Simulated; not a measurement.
# Nb2MnBa3O9, PBE +U: a self-consistent calculation at fixed positions

Program: an electronic-structure code (development build), plane waves with its own PAW datasets. The cell is a slab in vacuum. It was generated, and needn't be a real material.

## Input

Lengths are in Å, energies in eV and positions fractional. Keys for the starting density, mixing and convergence are left out.

```yaml
crystal:
  lattice:
    - [5.941789, 0.0, 0.0]
    - [2.938717, -8.791055, 0.0]
    - [0.0, 0.0, 19.37947012]
  atoms:
    - { symbol: Nb, position: [0.575246, 0.088226, 0.56139152] }
    - { symbol: Nb, position: [0.902944, 0.422244, 0.54803268] }
    - { symbol: Mn, position: [0.263207, 0.748674, 0.55405536] }
    - { symbol: Ba, position: [0.067125, 0.085239, 0.44504092] }
    - { symbol: Ba, position: [0.416667, 0.416407, 0.44517834] }
    - { symbol: Ba, position: [0.745096, 0.762676, 0.44310872] }
    - { symbol: O, position: [0.739792, 0.253271, 0.55504965] }
    - { symbol: O, position: [0.575707, 0.09339, 0.44439495] }
    - { symbol: O, position: [0.250266, 0.265817, 0.55608889] }
    - { symbol: O, position: [0.422831, 0.926321, 0.55191798] }
    - { symbol: O, position: [0.229932, 0.762324, 0.43860848] }
    - { symbol: O, position: [0.904138, 0.931149, 0.55665633] }
    - { symbol: O, position: [0.907632, 0.403693, 0.44756145] }
    - { symbol: O, position: [0.087277, 0.581097, 0.55629471] }
    - { symbol: O, position: [0.590289, 0.582741, 0.55527067] }
kpoints:
  mp_grid: { grid: [3, 2, 1], shift: [0.5, 0.0, 0.0] }
magnetization:
  spin_polarized: false
scf:
  occupations: { method: fermi_dirac, width: 0.0469 }
  lower_state_search: "off"
hamiltonian:
  pseudopotentials: { kind: paw }
  xc: pbe
  hubbard:
    projectors: all-electron-ortho-atomic
    sites:
      - { species: Mn, l: d, u_eff: 3.94 }
      - { species: Nb, l: d, u_eff: 1.17 }
efield:
  axis: 3
  dipole_correction: true
basis:
  ecutwfc: 420
```

## Result

- Free energy: -35961.9807 eV per cell, -2397.4654 eV per atom (its zero depends on the PAW datasets)
- Energy extrapolated to zero smearing: -35961.9671 eV per cell
- Valence electrons: 125
- k-points at the start of the run: 4
- Spin: not polarised

Electrons near each atom are the smooth valence density's integral over a sphere (radii in Å: Nb 1.40, Mn 1.40, Ba 1.40, O 0.95). The spheres may overlap, only waves up to 11 Å⁻¹ are summed, and the values aren't ionic charges.

| Atom | Electrons |
|---|---|
| Nb 1 | 11.33 |
| Nb 2 | 11.52 |
| Mn 3 | 14.13 |
| Ba 4 | 7.34 |
| Ba 5 | 7.33 |
| Ba 6 | 7.31 |
| O 7 | 5.66 |
| O 8 | 5.52 |
| O 9 | 5.64 |
| O 10 | 5.60 |
| O 11 | 5.49 |
| O 12 | 5.56 |
| O 13 | 5.63 |
| O 14 | 5.55 |
| O 15 | 5.62 |

Eigenvalues of the Hubbard occupation matrices (for one spin):

- Nb 1 4d: 0.29 0.30 0.31 0.34 0.35
- Nb 2 4d: 0.29 0.32 0.32 0.34 0.35
- Mn 3 3d: 0.11 0.16 0.53 0.97 0.97

Long-wave Fourier components of the smooth valence density, as its integral over the cell times exp(-iG·r), in electrons:

| h k l | d, Å | Re | Im |
|---|---|---|---|
| 0 0 1 | 19.380 | -116 | 9.71 |
| 0 0 2 | 9.690 | 90.9 | -18.3 |
| 0 1 0 | 8.791 | 0.34 | 1.08 |
| 0 1 1 | 8.006 | -0.44 | -1.13 |
| 0 1 -1 | 8.006 | 0.38 | -0.76 |
| 0 1 2 | 6.511 | 0.28 | 1.00 |
| 0 1 -2 | 6.511 | -1.80 | 0.12 |
| 0 0 3 | 6.460 | -55.8 | 24.7 |
| 1 0 0 | 5.635 | -1.88 | -1.48 |
| 1 1 0 | 5.623 | 4.15 | 0.42 |
| 1 0 1 | 5.411 | 2.23 | 0.01 |
| 1 0 -1 | 5.411 | 0.91 | 2.72 |
| 1 1 1 | 5.400 | -4.27 | 0.17 |
| 1 1 -1 | 5.400 | -3.43 | -0.26 |

This state isn't known to be the ground state.
